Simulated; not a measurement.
# O2NaTl, r2SCAN: a self-consistent calculation at fixed positions

Program: an electronic-structure code (development build), plane waves with its own PAW datasets. The cell is a slab in vacuum. It was generated, and needn't be a real material.

## Input

Lengths are in Å, energies in eV and positions fractional. Keys for the starting density, mixing and convergence are left out.

```yaml
crystal:
  lattice:
    - [3.107613, 0.0, 0.0]
    - [1.415763, 3.073593, 0.0]
    - [0.0, 0.0, 21.27413896]
  atoms:
    - { symbol: O, position: [0.001382, 0.087726, 0.53990538] }
    - { symbol: O, position: [0.67199, 0.762427, 0.39954614] }
    - { symbol: Na, position: [0.327578, 0.395347, 0.47390163] }
    - { symbol: Tl, position: [0.649048, 0.78023, 0.60045387] }
kpoints:
  mp_grid: { grid: [6, 6, 1], shift: [0.0, 0.0, 0.0] }
magnetization:
  spin_polarized: false
scf:
  occupations: { method: fermi_dirac }
  lower_state_search: "off"
hamiltonian:
  pseudopotentials: { kind: paw }
  xc: r2scan
efield:
  axis: 3
  dipole_correction: true
basis:
  ecutwfc: 500
```

## Result

- Free energy: -14079.1151 eV per cell, -3519.7788 eV per atom (its zero depends on the PAW datasets)
- Energy extrapolated to zero smearing: -14079.0041 eV per cell
- Valence electrons: 34
- k-points at the start of the run: 20
- Spin: not polarised

Electrons near each atom are the smooth valence density's integral over a sphere (radii in Å: O 0.95, Na 1.40, Tl 1.40). The spheres may overlap, only waves up to 11 Å⁻¹ are summed, and the values aren't ionic charges.

| Atom | Electrons |
|---|---|
| O 1 | 5.63 |
| O 2 | 5.18 |
| Na 3 | 8.41 |
| Tl 4 | 11.32 |

Long-wave Fourier components of the smooth valence density, as its integral over the cell times exp(-iG·r), in electrons:

| h k l | d, Å | Re | Im |
|---|---|---|---|
| 0 0 1 | 21.274 | -29.7 | 4.00 |
| 0 0 2 | 10.637 | 18.8 | -6.05 |
| 0 0 3 | 7.091 | -6.05 | 5.38 |
| 0 0 4 | 5.319 | -3.62 | -2.67 |
| 0 0 5 | 4.255 | 7.49 | -0.59 |
| 0 0 6 | 3.546 | -5.85 | 3.09 |
| 0 1 0 | 3.074 | 0.24 | 4.83 |
| 0 1 1 | 3.042 | -1.49 | -0.32 |
| 0 1 -1 | 3.042 | 1.76 | -5.09 |
| 0 0 7 | 3.039 | 1.24 | -4.28 |
| 0 1 2 | 2.953 | 1.42 | -7.00 |
| 0 1 -2 | 2.953 | -3.66 | 1.78 |
| 1 0 0 | 2.823 | -4.47 | 3.09 |
| 0 1 3 | 2.820 | -0.14 | 14.3 |

This state isn't known to be the ground state.
